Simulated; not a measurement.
# Fe2B2Al, r2SCAN0: a self-consistent calculation at fixed positions

Program: an electronic-structure code (development build), plane waves with its own PAW datasets. The cell is a crystal's, with a point defect. It was generated, and needn't be a real material.

## Input

Lengths are in Å, energies in eV and positions fractional. Keys for the starting density, mixing and convergence are left out.

```yaml
crystal:
  lattice:
    - [2.849386, 0.063343, 0.079207]
    - [1.305462, -5.306292, 0.083114]
    - [-0.077434, 0.022598, -2.869268]
  atoms:
    - { symbol: Fe, position: [0.164294, 0.682027, 0.06024], spin: 4.0 }
    - { symbol: Fe, position: [0.864873, 0.265385, 0.040706], spin: 4.0 }
    - { symbol: B, position: [0.480471, 0.972021, 0.533782] }
    - { symbol: B, position: [0.64959, 0.613665, 0.520417] }
    - { symbol: Al, position: [0.273434, 0.400873, 0.514462] }
kpoints:
  mp_grid: { grid: [6, 4, 6], shift: [0, 0, 0] }
magnetization:
  spin_polarized: true
scf:
  occupations: { method: fermi_dirac }
hamiltonian:
  pseudopotentials: { kind: paw }
  xc: r2scan0
basis:
  ecutwfc: 500
```

## Result

- Free energy: -9812.9153 eV per cell, -1962.5831 eV per atom (its zero depends on the PAW datasets)
- Energy extrapolated to zero smearing: -9812.9096 eV per cell
- Valence electrons: 41
- k-points at the start of the run: 76
- Spin: collinear
- Total spin moment of the cell: about 4.0 μB

Electrons near each atom are the smooth valence density's integral over a sphere (radii in Å: Fe 1.40, B 1.15, Al 1.40). The spheres may overlap, only waves up to 11 Å⁻¹ are summed, and the values aren't ionic charges. The spin moments are the program's own, from other spheres that don't overlap.

| Atom | Electrons | Spin moment, μB |
|---|---|---|
| Fe 1 | 16.91 | 1.90 |
| Fe 2 | 16.54 | 2.24 |
| B 3 | 2.49 | 0.01 |
| B 4 | 3.83 | -0.04 |
| Al 5 | 5.18 | -0.03 |

Long-wave Fourier components of the smooth valence density, as its integral over the cell times exp(-iG·r), in electrons:

| h k l | d, Å | Re | Im |
|---|---|---|---|
| 0 1 0 | 5.333 | -8.40 | -0.39 |
| 0 0 1 | 2.866 | 18.2 | -6.55 |
| 1 0 0 | 2.780 | 10.9 | -0.81 |
| 1 1 0 | 2.718 | 12.3 | -0.17 |
| 0 2 0 | 2.667 | -16.1 | -6.53 |
| 0 1 -1 | 2.543 | -5.58 | -3.94 |
| 0 1 1 | 2.506 | -4.02 | -0.04 |
| 1 -1 0 | 2.272 | -17.0 | 4.45 |
| 1 2 0 | 2.174 | -16.2 | -3.64 |
| 1 0 -1 | 2.046 | 11.5 | 2.04 |
| 1 1 -1 | 2.031 | 9.37 | 4.66 |
| 0 2 -1 | 1.970 | -11.4 | -7.80 |
| 1 0 1 | 1.948 | 8.52 | -4.13 |
| 0 2 1 | 1.935 | -14.8 | 0.46 |

This state isn't known to be the ground state.
